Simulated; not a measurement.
# WCu2S4, r2SCAN: a self-consistent calculation at fixed positions

Program: an electronic-structure code (development build), plane waves with its own PAW datasets. The cell is a slab in vacuum. It was generated, and needn't be a real material.

## Input

Lengths are in Å, energies in eV and positions fractional. Keys for the starting density, mixing and convergence are left out.

```yaml
crystal:
  lattice:
    - [6.548831, 0.0, 0.0]
    - [2.463344, -4.886554, 0.0]
    - [0.0, 0.0, 14.010273]
  atoms:
    - { symbol: W, position: [0.101628, 0.969671, 0.063742], spin: 1.0 }
    - { symbol: Cu, position: [0.088332, 0.473449, 0.06973], spin: 1.0 }
    - { symbol: Cu, position: [0.364223, 0.79447, 0.265055], spin: 1.0 }
    - { symbol: S, position: [0.059589, 0.220336, 0.193613] }
    - { symbol: S, position: [0.620687, 0.922282, 0.300095] }
    - { symbol: S, position: [0.791511, 0.879392, 0.042495] }
    - { symbol: S, position: [0.36112, 0.579669, 0.112172] }
kpoints:
  mp_grid: { grid: [3, 4, 1], shift: [0.0, 0.0, 0.0] }
magnetization:
  spin_polarized: true
scf:
  occupations: { method: gaussian, width: 0.0341 }
hamiltonian:
  pseudopotentials: { kind: paw }
  xc: r2scan
basis:
  ecutwfc: 500
```

## Result

- Free energy: -27280.0795 eV per cell, -3897.1542 eV per atom (its zero depends on the PAW datasets)
- Energy extrapolated to zero smearing: -27280.0795 eV per cell
- Valence electrons: 76
- k-points at the start of the run: 7
- Spin: collinear
- Total spin moment of the cell: about 0.0 μB

Electrons near each atom are the smooth valence density's integral over a sphere (radii in Å: W 1.40, Cu 1.40, S 1.32). The spheres may overlap, only waves up to 11 Å⁻¹ are summed, and the values aren't ionic charges. The spin moments are the program's own, from other spheres that don't overlap.

| Atom | Electrons | Spin moment, μB |
|---|---|---|
| W 1 | 12.61 | 0.46 |
| Cu 2 | 18.84 | -0.01 |
| Cu 3 | 18.41 | -0.14 |
| S 4 | 5.41 | -0.06 |
| S 5 | 5.07 | -0.46 |
| S 6 | 5.32 | -0.01 |
| S 7 | 5.59 | -0.01 |

Long-wave Fourier components of the smooth valence density, as its integral over the cell times exp(-iG·r), in electrons:

| h k l | d, Å | Re | Im |
|---|---|---|---|
| 0 0 1 | 14.010 | 37.7 | -48.0 |
| 0 0 2 | 7.005 | -0.49 | -27.2 |
| 1 0 0 | 5.848 | 11.5 | -26.3 |
| 1 0 1 | 5.397 | 5.12 | -10.5 |
| 1 0 -1 | 5.397 | 42.9 | -15.5 |
| 1 1 0 | 5.024 | -0.19 | -10.1 |
| 0 1 0 | 4.887 | 2.57 | 18.4 |
| 1 1 1 | 4.729 | -18.2 | 2.70 |
| 1 1 -1 | 4.729 | 9.79 | 9.46 |
| 0 0 3 | 4.670 | 12.9 | -12.1 |
| 0 1 1 | 4.614 | 8.81 | -4.32 |
| 0 1 -1 | 4.614 | -22.6 | 4.47 |
| 1 0 2 | 4.489 | 12.9 | -16.8 |
| 1 0 -2 | 4.489 | 38.1 | 25.3 |

This state isn't known to be the ground state.
